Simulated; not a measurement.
# Cl6Ti2, LDA +U: a self-consistent calculation at fixed positions

Program: an electronic-structure code (development build), plane waves with its own PAW datasets. The cell matches entry 1536704 of the Crystallography Open Database, at 1.020 times its volume per atom.

## Input

Lengths are in Å, energies in eV and positions fractional. Keys for the starting density, mixing and convergence are left out.

```yaml
crystal:
  lattice:
    - [3.080718, 5.335959, 0.0]
    - [-3.080718, 5.335959, 0.0]
    - [0.0, -3.557306, 5.871866]
  atoms:
    - { symbol: Cl, position: [0.4123, 0.7457, 0.237] }
    - { symbol: Cl, position: [0.079, 0.4123, 0.237] }
    - { symbol: Cl, position: [0.7457, 0.079, 0.237] }
    - { symbol: Cl, position: [0.5877, 0.2543, 0.763] }
    - { symbol: Cl, position: [0.921, 0.5877, 0.763] }
    - { symbol: Cl, position: [0.2543, 0.921, 0.763] }
    - { symbol: Ti, position: [0.3333, 0.3333, 0.9999], spin: 1.0 }
    - { symbol: Ti, position: [0.6667, 0.6667, 0.0001], spin: -1.0 }
kpoints:
  mp_grid: { grid: [4, 4, 3], shift: [0.0, 0.0, 0.0] }
magnetization:
  spin_polarized: true
  magnetic_field: -2.03
scf:
  occupations: { method: tetrahedron }
hamiltonian:
  pseudopotentials: { kind: paw }
  xc: lda
  hubbard:
    projectors: all-electron-ortho-atomic
    sites: [{ species: Ti, l: d, u: 6.78, j: 0.68 }]
basis:
  ecutwfc: 420
```

## Result

- Free energy: -11169.8495 eV per cell, -1396.2312 eV per atom (its zero depends on the PAW datasets)
- Valence electrons: 66
- k-points at the start of the run: 26
- Spin: collinear
- Total spin moment of the cell: about 0.0 μB

Electrons near each atom are the smooth valence density's integral over a sphere (radii in Å: Cl 1.28, Ti 1.40). The spheres may overlap, only waves up to 11 Å⁻¹ are summed, and the values aren't ionic charges. The spin moments are the program's own, from other spheres that don't overlap.

| Atom | Electrons | Spin moment, μB |
|---|---|---|
| Cl 1 | 6.21 | -0.01 |
| Cl 2 | 6.22 | 0.00 |
| Cl 3 | 6.21 | 0.01 |
| Cl 4 | 6.21 | 0.01 |
| Cl 5 | 6.22 | 0.00 |
| Cl 6 | 6.21 | -0.01 |
| Ti 7 | 10.64 | 0.85 |
| Ti 8 | 10.64 | -0.85 |

Long-wave Fourier components of the smooth valence density, as its integral over the cell times exp(-iG·r), in electrons:

| h k l | d, Å | Re | Im |
|---|---|---|---|
| 0 0 1 | 5.872 | 22.9 | 0.00 |
| 0 1 0 | 5.107 | -9.54 | 0.00 |
| 1 0 0 | 5.107 | -9.43 | 0.00 |
| 1 1 -1 | 5.107 | -9.49 | 0.00 |
| 0 1 -1 | 4.564 | -9.02 | 0.00 |
| 1 0 -1 | 4.564 | -9.01 | 0.00 |
| 1 1 0 | 4.564 | -9.12 | 0.00 |
| 0 1 1 | 3.397 | -7.71 | 0.00 |
| 1 0 1 | 3.397 | -7.65 | 0.00 |
| 1 1 -2 | 3.397 | -7.61 | 0.00 |
| 1 2 -1 | 3.081 | 3.69 | 0.00 |
| 1 -1 0 | 3.081 | 3.64 | 0.00 |
| 2 1 -1 | 3.081 | 3.64 | 0.00 |
| 0 1 -2 | 2.940 | -6.90 | 0.00 |

This state isn't known to be the ground state.
